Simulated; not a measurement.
# Al4La2, r2SCAN: a self-consistent calculation at fixed positions

Program: an electronic-structure code (development build), plane waves with its own PAW datasets. The cell is a known structure type with other elements put in, at an estimated volume. It was generated, and needn't be a real material.

## Input

Lengths are in Å, energies in eV and positions fractional. Keys for the starting density, mixing and convergence are left out.

```yaml
crystal:
  lattice:
    - [0.0, 4.240315, 0.0]
    - [4.240315, 0.0, 0.0]
    - [2.120157, 2.120157, -6.809662]
  atoms:
    - { symbol: Al, position: [0.416, 0.416, 0.168] }
    - { symbol: Al, position: [0.166, 0.666, 0.668] }
    - { symbol: Al, position: [0.334, 0.834, 0.332] }
    - { symbol: Al, position: [0.584, 0.584, 0.832] }
    - { symbol: La, position: [0.0, 0.0, 0.0] }
    - { symbol: La, position: [0.75, 0.25, 0.5] }
kpoints:
  mp_grid: { grid: [5, 5, 3], shift: [0.0, 0.0, 0.0] }
magnetization:
  spin_polarized: false
scf:
  occupations: { method: fermi_dirac }
  lower_state_search: "off"
hamiltonian:
  pseudopotentials: { kind: paw }
  xc: r2scan
basis:
  ecutwfc: 500
```

## Result

- Free energy: -14691.7838 eV per cell, -2448.6306 eV per atom (its zero depends on the PAW datasets)
- Energy extrapolated to zero smearing: -14691.7061 eV per cell
- Valence electrons: 34
- k-points at the start of the run: 24
- Spin: not polarised

Electrons near each atom are the smooth valence density's integral over a sphere (radii in Å: Al 1.40, La 1.40). The spheres may overlap, only waves up to 11 Å⁻¹ are summed, and the values aren't ionic charges.

| Atom | Electrons |
|---|---|
| Al 1 | 2.55 |
| Al 2 | 2.55 |
| Al 3 | 2.55 |
| Al 4 | 2.55 |
| La 5 | 8.33 |
| La 6 | 8.33 |

Long-wave Fourier components of the smooth valence density, as its integral over the cell times exp(-iG·r), in electrons:

| h k l | d, Å | Re | Im |
|---|---|---|---|
| 0 1 0 | 4.049 | 3.84 | -3.84 |
| 0 1 1 | 4.049 | 3.84 | 3.84 |
| 1 0 0 | 4.049 | 3.84 | 3.84 |
| 1 0 1 | 4.049 | 3.84 | -3.84 |
| 0 0 2 | 3.405 | 7.99 | 0.00 |
| 0 1 2 | 3.099 | 4.19 | -4.19 |
| 0 1 -1 | 3.099 | 4.19 | 4.19 |
| 1 0 2 | 3.099 | 4.19 | 4.19 |
| 1 0 -1 | 3.099 | 4.19 | -4.19 |
| 1 1 0 | 2.744 | 7.37 | 0.00 |
| 1 1 2 | 2.744 | 7.37 | 0.00 |
| 1 -1 1 | 2.744 | 7.37 | 0.00 |
| 1 -1 -1 | 2.744 | 7.37 | 0.00 |
| 0 1 3 | 2.292 | 2.15 | 2.15 |

This state isn't known to be the ground state.
